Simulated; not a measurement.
# Cr4O6, r2SCAN +U: a self-consistent calculation at fixed positions

Program: an electronic-structure code (development build), plane waves with its own PAW datasets. The cell is strained, with displaced atoms. It was generated, and needn't be a real material.

## Input

Lengths are in Å, energies in eV and positions fractional. Keys for the starting density, mixing and convergence are left out.

```yaml
crystal:
  lattice:
    - [5.52798557, 0.10022809, -0.08470113]
    - [3.25282017, 4.46482443, 0.0035995]
    - [3.1360351, 1.71257789, 4.13928996]
  atoms:
    - { symbol: Cr, position: [0.11560226, 0.08942559, 0.10113541], spin: 3.0 }
    - { symbol: Cr, position: [0.4027899, 0.39841043, 0.40328849], spin: 3.0 }
    - { symbol: Cr, position: [0.89847517, 0.90389647, 0.89453885], spin: 3.0 }
    - { symbol: Cr, position: [0.60236942, 0.59625868, 0.60338875], spin: 3.0 }
    - { symbol: O, position: [0.69785412, 0.80464052, 0.24214664], spin: 0.0 }
    - { symbol: O, position: [0.24779839, 0.70578786, 0.79919987], spin: 0.0 }
    - { symbol: O, position: [0.80264656, 0.25134164, 0.69824609], spin: 0.0 }
    - { symbol: O, position: [0.30029012, 0.19325364, 0.74894351], spin: 0.0 }
    - { symbol: O, position: [0.75434587, 0.29974866, 0.19315549], spin: 0.0 }
    - { symbol: O, position: [0.19394963, 0.74612142, 0.30573567], spin: 0.0 }
kpoints:
  mp_grid: { grid: [4, 5, 4], shift: [0.0, 0.5, 0.0] }
magnetization:
  spin_polarized: true
scf:
  occupations: { method: fermi_dirac }
hamiltonian:
  pseudopotentials: { kind: paw }
  xc: r2scan
  hubbard:
    projectors: all-electron-ortho-atomic
    sites: [{ species: Cr, l: d, u_eff: 4.33 }]
basis:
  ecutwfc: 500
```

## Result

- Free energy: -16904.9736 eV per cell, -1690.4974 eV per atom (its zero depends on the PAW datasets)
- Energy extrapolated to zero smearing: -16904.9735 eV per cell
- Valence electrons: 92
- k-points at the start of the run: 42
- Spin: collinear
- Total spin moment of the cell: about 0.0 μB

Electrons near each atom are the smooth valence density's integral over a sphere (radii in Å: Cr 1.40, O 0.95). The spheres may overlap, only waves up to 11 Å⁻¹ are summed, and the values aren't ionic charges. The spin moments are the program's own, from other spheres that don't overlap.

| Atom | Electrons | Spin moment, μB |
|---|---|---|
| Cr 1 | 18.32 | 1.42 |
| Cr 2 | 18.39 | -1.42 |
| Cr 3 | 18.60 | -1.41 |
| Cr 4 | 18.23 | 1.40 |
| O 5 | 6.39 | 0.00 |
| O 6 | 6.47 | 0.00 |
| O 7 | 6.73 | 0.00 |
| O 8 | 6.49 | 0.00 |
| O 9 | 6.35 | 0.00 |
| O 10 | 6.69 | 0.00 |

Long-wave Fourier components of the smooth valence density, as its integral over the cell times exp(-iG·r), in electrons:

| h k l | d, Å | Re | Im |
|---|---|---|---|
| 1 1 1 | 4.687 | -0.33 | -0.06 |
| 1 0 0 | 4.167 | -0.36 | -0.43 |
| 0 0 1 | 4.166 | -0.08 | 0.72 |
| 0 1 0 | 4.077 | 0.84 | 0.16 |
| 1 1 0 | 3.772 | 22.1 | -0.31 |
| 0 1 1 | 3.698 | 22.6 | 0.44 |
| 1 0 1 | 3.593 | 20.3 | 0.14 |
| 2 1 1 | 2.741 | -36.6 | 0.74 |
| 1 2 1 | 2.733 | -35.7 | -0.22 |
| 1 1 2 | 2.712 | -36.1 | 0.95 |
| 1 0 -1 | 2.557 | 24.7 | -0.34 |
| 0 1 -1 | 2.481 | 24.5 | 0.47 |
| 1 -1 0 | 2.460 | 23.8 | -1.70 |
| 2 2 1 | 2.397 | 0.31 | 0.33 |

This state isn't known to be the ground state.
